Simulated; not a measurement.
# ReBa2O6Ca, a composed functional: a self-consistent calculation at fixed positions

Program: an electronic-structure code (development build), plane waves with its own PAW datasets. The cell is a slab in vacuum. It was generated, and needn't be a real material.

## Input

Lengths are in Å, energies in eV and positions fractional. Keys for the starting density, mixing and convergence are left out.

```yaml
crystal:
  lattice:
    - [5.726531, 0.0, 0.0]
    - [-0.057711, 5.773838, 0.0]
    - [0.0, 0.0, 19.34772652]
  atoms:
    - { symbol: Re, position: [0.382974, 0.384993, 0.55699894] }
    - { symbol: Ba, position: [0.887899, 0.386187, 0.452241] }
    - { symbol: Ba, position: [0.383985, 0.879761, 0.45268351] }
    - { symbol: O, position: [0.653556, 0.605825, 0.55826081] }
    - { symbol: O, position: [0.601299, 0.113927, 0.55448979] }
    - { symbol: O, position: [0.123165, 0.16753, 0.55502225] }
    - { symbol: O, position: [0.187973, 0.657001, 0.55531401] }
    - { symbol: O, position: [0.382194, 0.399601, 0.46274281] }
    - { symbol: O, position: [0.890426, 0.880382, 0.4393281] }
    - { symbol: Ca, position: [0.892988, 0.888339, 0.5606719] }
kpoints:
  mp_grid: { grid: [3, 3, 1], shift: [0.0, 0.0, 0.0] }
magnetization:
  spin_polarized: false
scf:
  occupations: { method: fermi_dirac, width: 0.0227 }
  lower_state_search: "off"
hamiltonian:
  pseudopotentials: { kind: paw }
  xc:
    exchange: { pbe: { weight: 1.0, kappa: 0.742, mu: 0.1748 } }
    correlation: pbe
efield:
  axis: 3
  dipole_correction: true
  amplitude: 0.192
basis:
  ecutwfc: 420
```

## Result

- Free energy: -27799.6426 eV per cell, -2779.9643 eV per atom (its zero depends on the PAW datasets)
- Energy extrapolated to zero smearing: -27799.6232 eV per cell
- Valence electrons: 81
- k-points at the start of the run: 5
- Spin: not polarised

Electrons near each atom are the smooth valence density's integral over a sphere (radii in Å: Re 1.40, Ba 1.40, O 0.95, Ca 1.40). The spheres may overlap, only waves up to 11 Å⁻¹ are summed, and the values aren't ionic charges.

| Atom | Electrons |
|---|---|
| Re 1 | 14.25 |
| Ba 2 | 7.36 |
| Ba 3 | 7.38 |
| O 4 | 5.64 |
| O 5 | 5.63 |
| O 6 | 5.68 |
| O 7 | 5.67 |
| O 8 | 5.71 |
| O 9 | 5.51 |
| Ca 10 | 9.02 |

Long-wave Fourier components of the smooth valence density, as the integral over the cell of the density times exp(-iG·r), in electrons:

| h k l | d, Å | Re | Im |
|---|---|---|---|
| 0 0 1 | 19.348 | -75.3 | 7.73 |
| 0 0 2 | 9.674 | 59.6 | -14.1 |
| 0 0 3 | 6.449 | -37.5 | 18.0 |
| 0 1 0 | 5.774 | -3.76 | -2.20 |
| 1 0 0 | 5.726 | -3.68 | -4.34 |
| 0 1 1 | 5.533 | 5.42 | 0.60 |
| 0 1 -1 | 5.533 | 2.00 | 3.95 |
| 1 0 1 | 5.491 | 5.43 | 2.09 |
| 1 0 -1 | 5.491 | 1.89 | 6.46 |
| 0 1 2 | 4.958 | -6.55 | 0.41 |
| 0 1 -2 | 4.958 | -0.52 | -5.33 |
| 1 0 2 | 4.928 | -6.67 | -0.26 |
| 1 0 -2 | 4.928 | -0.43 | -7.89 |
| 0 0 4 | 4.837 | 13.8 | -18.8 |

This state isn't known to be the ground state.
